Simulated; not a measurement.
# N8Be4Si4, r2SCAN: a self-consistent calculation at fixed positions

Program: an electronic-structure code (development build), plane waves with its own PAW datasets. The cell is a slab in vacuum. It was generated, and needn't be a real material.

## Input

Lengths are in Å, energies in eV and positions fractional. Keys for the starting density, mixing and convergence are left out.

```yaml
crystal:
  lattice:
    - [5.744653, 0.0, 0.0]
    - [-0.179554, -5.04157, 0.0]
    - [0.0, 0.0, 11.785602]
  atoms:
    - { symbol: "N", position: [0.156657, 0.105833, 0.26627] }
    - { symbol: "N", position: [0.889468, 0.903982, 0.052862] }
    - { symbol: "N", position: [0.643235, 0.387075, 0.085609] }
    - { symbol: "N", position: [0.360927, 0.599318, 0.258668] }
    - { symbol: Be, position: [0.61482, 0.144521, 0.106833] }
    - { symbol: Be, position: [0.359024, 0.922147, 0.332759] }
    - { symbol: Be, position: [0.104825, 0.481266, 0.322284] }
    - { symbol: Be, position: [0.893518, 0.547074, 0.144986] }
    - { symbol: "N", position: [0.631231, 0.068786, 0.277095] }
    - { symbol: "N", position: [0.380841, 0.971899, 0.073336] }
    - { symbol: "N", position: [0.096057, 0.474616, 0.065942] }
    - { symbol: "N", position: [0.89112, 0.589732, 0.28081] }
    - { symbol: Si, position: [0.122118, 0.099222, 0.095131] }
    - { symbol: Si, position: [0.841938, 0.959591, 0.336242] }
    - { symbol: Si, position: [0.652165, 0.487523, 0.322005] }
    - { symbol: Si, position: [0.367003, 0.558487, 0.130201] }
kpoints:
  mp_grid: { grid: [3, 4, 1], shift: [0.5, 0.5, 0.0] }
magnetization:
  spin_polarized: false
scf:
  occupations: { method: fermi_dirac }
  lower_state_search: "off"
hamiltonian:
  pseudopotentials: { kind: paw }
  xc: r2scan
basis:
  ecutwfc: 500
```

## Result

- Free energy: -6003.6527 eV per cell, -375.2283 eV per atom (its zero depends on the PAW datasets)
- Energy extrapolated to zero smearing: -6003.5201 eV per cell
- Valence electrons: 64
- k-points at the start of the run: 6
- Spin: not polarised

Electrons near each atom are the smooth valence density's integral over a sphere (radii in Å: N 1.02, Be 1.31, Si 1.40). The spheres may overlap, only waves up to 11 Å⁻¹ are summed, and the values aren't ionic charges.

| Atom | Electrons |
|---|---|
| N 1 | 4.85 |
| N 2 | 4.71 |
| N 3 | 5.17 |
| N 4 | 5.35 |
| Be 5 | 4.63 |
| Be 6 | 2.52 |
| Be 7 | 3.36 |
| Be 8 | 3.87 |
| N 9 | 5.16 |
| N 10 | 5.00 |
| N 11 | 5.05 |
| N 12 | 5.55 |
| Si 13 | 5.06 |
| Si 14 | 4.66 |
| Si 15 | 4.68 |
| Si 16 | 5.29 |

Long-wave Fourier components of the smooth valence density, as its integral over the cell times exp(-iG·r), in electrons:

| h k l | d, Å | Re | Im |
|---|---|---|---|
| 0 0 1 | 11.786 | 18.4 | -44.3 |
| 0 0 2 | 5.893 | -9.72 | -10.3 |
| 1 0 0 | 5.741 | 1.34 | 0.51 |
| 1 0 1 | 5.161 | 1.29 | -2.37 |
| 1 0 -1 | 5.161 | 0.98 | -2.88 |
| 0 1 0 | 5.042 | -0.52 | -0.29 |
| 0 1 1 | 4.635 | -0.02 | -0.07 |
| 0 1 -1 | 4.635 | 0.19 | -2.82 |
| 1 0 2 | 4.112 | -1.52 | 1.42 |
| 1 0 -2 | 4.112 | 5.44 | -0.22 |
| 0 0 3 | 3.929 | 12.6 | -3.59 |
| 1 -1 0 | 3.857 | -1.64 | -2.39 |
| 0 1 2 | 3.831 | -0.13 | 0.72 |
| 0 1 -2 | 3.831 | 4.12 | -2.05 |

This state isn't known to be the ground state.
